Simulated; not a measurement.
# TeClCu3S2Se, a composed functional: a self-consistent calculation at fixed positions

Program: an electronic-structure code (development build), plane waves with its own PAW datasets. The cell is a crystal's, with a point defect. It was generated, and needn't be a real material.

## Input

Lengths are in Å, energies in eV and positions fractional. Keys for the starting density, mixing and convergence are left out.

```yaml
crystal:
  lattice:
    - [3.739476, 2.142578, 3.468653]
    - [-3.721752, 2.112306, 3.468392]
    - [-0.017354, -4.338735, 3.519907]
  atoms:
    - { symbol: Te, position: [0.250178, 0.248292, 0.259192] }
    - { symbol: Cl, position: [0.581263, 0.580884, 0.589418] }
    - { symbol: Cu, position: [0.745467, 0.222432, 0.787827] }
    - { symbol: Cu, position: [0.737301, 0.776205, 0.217691] }
    - { symbol: Cu, position: [0.197046, 0.734604, 0.784228] }
    - { symbol: S, position: [0.955547, 0.469116, 0.946518] }
    - { symbol: Se, position: [0.96251, 0.981775, 0.480468] }
    - { symbol: S, position: [0.48006, 0.966715, 0.955794] }
kpoints:
  mp_grid: { grid: [2, 2, 2], shift: [0, 0, 0] }
magnetization:
  spin_polarized: false
scf:
  occupations: { method: fermi_dirac }
hamiltonian:
  pseudopotentials: { kind: paw }
  xc: { exchange: pbe, correlation: pbe, exx: { coeff: 0.199 } }
total_charge: -2
basis:
  ecutwfc: 420
```

## Result

The hybrid ran on the mesh above. Its free energy and density were then corrected to a 4×4×3 mesh, by adding the change that a PBE run showed between the two meshes.

- Free energy: -35194.5999 eV per cell, -4399.3250 eV per atom (its zero depends on the PAW datasets)
- Valence electrons: 110
- k-points at the start of the run: 8
- Spin: not polarised

Electrons near each atom are the smooth valence density's integral over a sphere (radii in Å: Te 1.40, Cl 1.28, Cu 1.40, S 1.32, Se 1.40). The spheres may overlap, only waves up to 11 Å⁻¹ are summed, and the values aren't ionic charges.

| Atom | Electrons |
|---|---|
| Te 1 | 14.26 |
| Cl 2 | 6.41 |
| Cu 3 | 19.03 |
| Cu 4 | 18.70 |
| Cu 5 | 18.82 |
| S 6 | 5.64 |
| Se 7 | 15.34 |
| S 8 | 5.57 |

Long-wave Fourier components of the smooth valence density, as its integral over the cell times exp(-iG·r), in electrons:

| h k l | d, Å | Re | Im |
|---|---|---|---|
| 0 0 1 | 5.539 | 0.75 | 7.78 |
| 1 0 0 | 5.492 | 12.3 | 11.8 |
| 0 1 0 | 5.464 | 13.2 | 8.51 |
| 0 1 1 | 4.086 | -5.24 | -5.30 |
| 1 0 1 | 4.075 | -5.68 | 2.62 |
| 1 1 0 | 4.034 | 10.2 | 8.60 |
| 1 0 -1 | 3.745 | -10.6 | -2.30 |
| 1 -1 0 | 3.731 | 4.75 | 3.77 |
| 0 1 -1 | 3.719 | -11.0 | 5.64 |
| 1 1 1 | 3.485 | -19.6 | 51.1 |
| 1 -1 -1 | 3.104 | -28.5 | 52.3 |
| 1 -1 1 | 3.084 | -18.5 | -53.7 |
| 1 1 -1 | 3.075 | -7.99 | -50.4 |
| 0 0 2 | 2.769 | -31.8 | 10.2 |

This state isn't known to be the ground state.
